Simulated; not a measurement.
# V10Ge6, PBE: a self-consistent calculation at fixed positions

Program: an electronic-structure code (development build), plane waves with its own PAW datasets. The cell is strained, with displaced atoms. It was generated, and needn't be a real material.

## Input

Lengths are in Å, energies in eV and positions fractional. Keys for the starting density, mixing and convergence are left out.

```yaml
crystal:
  lattice:
    - [7.300754, -0.012349, 0.017121]
    - [-3.661072, 6.375761, -0.032703]
    - [0.011677, -0.019013, 5.006791]
  atoms:
    - { symbol: V, position: [0.314401, 0.680922, 0.990873] }
    - { symbol: V, position: [0.652834, 0.344173, 0.506059] }
    - { symbol: V, position: [0.682912, 0.363543, 0.003162] }
    - { symbol: V, position: [0.336311, 0.66787, 0.478952] }
    - { symbol: Ge, position: [0.627809, 0.016065, 0.265266] }
    - { symbol: Ge, position: [0.644575, 0.632502, 0.788471] }
    - { symbol: Ge, position: [0.028685, 0.606725, 0.191399] }
    - { symbol: Ge, position: [0.395214, 0.991019, 0.770469] }
    - { symbol: Ge, position: [0.426072, 0.421993, 0.229093] }
    - { symbol: Ge, position: [0.0243, 0.418071, 0.746421] }
    - { symbol: V, position: [0.227716, 0.027895, 0.183273] }
    - { symbol: V, position: [0.254984, 0.270919, 0.768018] }
    - { symbol: V, position: [0.001673, 0.253314, 0.230784] }
    - { symbol: V, position: [0.725938, 0.998275, 0.761277] }
    - { symbol: V, position: [0.750005, 0.757104, 0.25939] }
    - { symbol: V, position: [0.980663, 0.696914, 0.763967] }
kpoints:
  mp_grid: { grid: [3, 3, 4], shift: [0.0, 0.0, 0.0] }
magnetization:
  spin_polarized: false
scf:
  occupations: { method: fermi_dirac }
  lower_state_search: "off"
hamiltonian:
  pseudopotentials: { kind: paw }
  xc: pbe
basis:
  ecutwfc: 420
```

## Result

- Free energy: -54894.3599 eV per cell, -3430.8975 eV per atom (its zero depends on the PAW datasets)
- Energy extrapolated to zero smearing: -54894.1056 eV per cell
- Valence electrons: 214
- k-points at the start of the run: 19
- Spin: not polarised

Electrons near each atom are the smooth valence density's integral over a sphere (radii in Å: V 1.40, Ge 1.40). The spheres may overlap, only waves up to 11 Å⁻¹ are summed, and the values aren't ionic charges.

| Atom | Electrons |
|---|---|
| V 1 | 12.96 |
| V 2 | 12.45 |
| V 3 | 12.71 |
| V 4 | 12.55 |
| Ge 5 | 13.40 |
| Ge 6 | 13.63 |
| Ge 7 | 13.84 |
| Ge 8 | 13.47 |
| Ge 9 | 13.61 |
| Ge 10 | 13.74 |
| V 11 | 12.10 |
| V 12 | 12.13 |
| V 13 | 12.19 |
| V 14 | 12.23 |
| V 15 | 12.22 |
| V 16 | 12.66 |

Long-wave Fourier components of the smooth valence density, as its integral over the cell times exp(-iG·r), in electrons:

| h k l | d, Å | Re | Im |
|---|---|---|---|
| 0 1 0 | 6.369 | -22.2 | 4.30 |
| 1 -1 0 | 6.343 | -15.9 | 1.39 |
| 1 0 0 | 6.325 | -12.3 | 2.25 |
| 0 0 1 | 5.007 | 17.2 | 0.84 |
| 0 1 -1 | 3.951 | 1.72 | 5.06 |
| 1 -1 1 | 3.945 | 3.12 | -14.0 |
| 1 0 1 | 3.926 | 5.72 | -5.35 |
| 1 0 -1 | 3.925 | 5.60 | -5.76 |
| 0 1 1 | 3.922 | -5.18 | -0.06 |
| 1 -1 -1 | 3.915 | -4.21 | -0.90 |
| 1 -2 0 | 3.676 | -5.31 | 11.5 |
| 1 1 0 | 3.665 | -15.0 | 2.26 |
| 2 -1 0 | 3.650 | -10.0 | 6.56 |
| 0 2 0 | 3.185 | 1.47 | -6.00 |

This state isn't known to be the ground state.
